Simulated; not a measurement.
# GdPd2Al3, a composed functional: a self-consistent calculation at fixed positions

Program: an electronic-structure code (development build), plane waves with its own PAW datasets. The cell matches entry 1523411 of the Crystallography Open Database, at 1.011 times its volume per atom.

## Input

Lengths are in Å, energies in eV and positions fractional. Keys for the starting density, mixing and convergence are left out.

```yaml
crystal:
  lattice:
    - [5.412353, 0.0, 0.0]
    - [-2.706177, 4.68724, 0.0]
    - [0.0, 0.0, 4.209619]
  atoms:
    - { symbol: Gd, position: [0.0, 0.0, 0.0] }
    - { symbol: Pd, position: [0.3333, 0.6667, 0.0] }
    - { symbol: Pd, position: [0.6666, 0.3333, 0.0] }
    - { symbol: Al, position: [0.5, 0.0, 0.5] }
    - { symbol: Al, position: [0.5, 0.5, 0.5] }
    - { symbol: Al, position: [0.0, 0.5, 0.5] }
kpoints:
  mp_grid: { grid: [4, 4, 4], shift: [0.0, 0.0, 0.0] }
magnetization:
  spin_polarized: false
scf:
  occupations: { method: tetrahedron }
  lower_state_search: "off"
hamiltonian:
  pseudopotentials: { kind: paw }
  xc: { exchange: { slater: 0.31, b88: 0.69 }, correlation: pbe }
basis:
  ecutwfc: 420
```

## Result

- Free energy: -24704.4638 eV per cell, -4117.4106 eV per atom (its zero depends on the PAW datasets)
- Valence electrons: 63
- k-points at the start of the run: 21
- Spin: not polarised

Electrons near each atom are the smooth valence density's integral over a sphere (radii in Å: Gd 1.40, Pd 1.40, Al 1.40). The spheres may overlap, only waves up to 11 Å⁻¹ are summed, and the values aren't ionic charges.

| Atom | Electrons |
|---|---|
| Gd 1 | 15.81 |
| Pd 2 | 17.47 |
| Pd 3 | 17.47 |
| Al 4 | 2.29 |
| Al 5 | 2.29 |
| Al 6 | 2.29 |

Long-wave Fourier components of the smooth valence density, as its integral over the cell times exp(-iG·r), in electrons:

| h k l | d, Å | Re | Im |
|---|---|---|---|
| 0 1 0 | 4.687 | -2.49 | 0.00 |
| 1 0 0 | 4.687 | -2.49 | 0.00 |
| 1 -1 0 | 4.687 | -2.49 | 0.00 |
| 0 0 1 | 4.210 | 38.0 | 0.00 |
| 0 1 1 | 3.132 | -0.55 | 0.00 |
| 0 1 -1 | 3.132 | -0.55 | 0.00 |
| 1 0 1 | 3.132 | -0.55 | 0.00 |
| 1 0 -1 | 3.132 | -0.55 | 0.00 |
| 1 -1 1 | 3.132 | -0.55 | 0.00 |
| 1 -1 -1 | 3.132 | -0.55 | 0.00 |
| 1 1 0 | 2.706 | 30.5 | 0.01 |
| 1 -2 0 | 2.706 | 30.5 | 0.01 |
| 2 -1 0 | 2.706 | 30.5 | 0.01 |
| 0 2 0 | 2.344 | -0.86 | 0.00 |

This state isn't known to be the ground state.
